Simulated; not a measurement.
# P2Ni2V, HSE06: a self-consistent calculation at fixed positions

Program: an electronic-structure code (development build), plane waves with its own PAW datasets. The cell is a known structure type with other elements put in, then strained and with its atoms displaced. It was generated, and needn't be a real material.

## Input

Lengths are in Å, energies in eV and positions fractional. Keys for the starting density, mixing and convergence are left out.

```yaml
crystal:
  lattice:
    - [0.01824, 3.810544, -0.026312]
    - [3.847712, 0.01824, -0.001488]
    - [1.934747, 1.945706, -4.543255]
  atoms:
    - { symbol: P, position: [0.358111, 0.387524, 0.250675] }
    - { symbol: P, position: [0.652284, 0.61676, 0.727916] }
    - { symbol: Ni, position: [0.242435, 0.738288, 0.50102] }
    - { symbol: Ni, position: [0.757786, 0.248215, 0.504567] }
    - { symbol: V, position: [0.997824, 0.985684, 0.016321] }
kpoints:
  mp_grid: { grid: [3, 3, 2], shift: [0, 0, 0] }
magnetization:
  spin_polarized: false
scf:
  occupations: { method: fermi_dirac }
hamiltonian:
  pseudopotentials: { kind: paw }
  xc: hse06
basis:
  ecutwfc: 420
```

## Result

The hybrid ran on the mesh above. Its free energy and density were then corrected to a 5×5×4 mesh, by adding the change that a PBE run showed between the two meshes.

- Free energy: -16099.4175 eV per cell, -3219.8835 eV per atom (its zero depends on the PAW datasets)
- Valence electrons: 59
- k-points at the start of the run: 10
- Spin: not polarised

Electrons near each atom are the smooth valence density's integral over a sphere (radii in Å: P 1.39, Ni 1.38, V 1.40). The spheres may overlap, only waves up to 11 Å⁻¹ are summed, and the values aren't ionic charges.

| Atom | Electrons |
|---|---|
| P 1 | 5.10 |
| P 2 | 5.26 |
| Ni 3 | 18.46 |
| Ni 4 | 18.45 |
| V 5 | 11.69 |

Long-wave Fourier components of the smooth valence density, as its integral over the cell times exp(-iG·r), in electrons:

| h k l | d, Å | Re | Im |
|---|---|---|---|
| 0 0 1 | 4.529 | -21.7 | -0.54 |
| 0 1 1 | 3.542 | 7.63 | -0.24 |
| 0 1 0 | 3.541 | 4.68 | 0.84 |
| 1 0 1 | 3.530 | 3.88 | -0.92 |
| 1 0 0 | 3.495 | 7.80 | 0.22 |
| 1 1 1 | 2.720 | -15.6 | -0.57 |
| 1 -1 0 | 2.695 | -15.7 | 0.48 |
| 1 0 2 | 2.382 | 9.63 | -1.25 |
| 0 1 2 | 2.376 | 6.88 | -0.62 |
| 0 1 -1 | 2.374 | 8.33 | 1.23 |
| 1 0 -1 | 2.351 | 7.12 | 0.63 |
| 1 1 2 | 2.343 | 30.1 | -0.54 |
| 1 -1 1 | 2.325 | 30.3 | -2.61 |
| 1 1 0 | 2.321 | 29.9 | 1.67 |

This state isn't known to be the ground state.
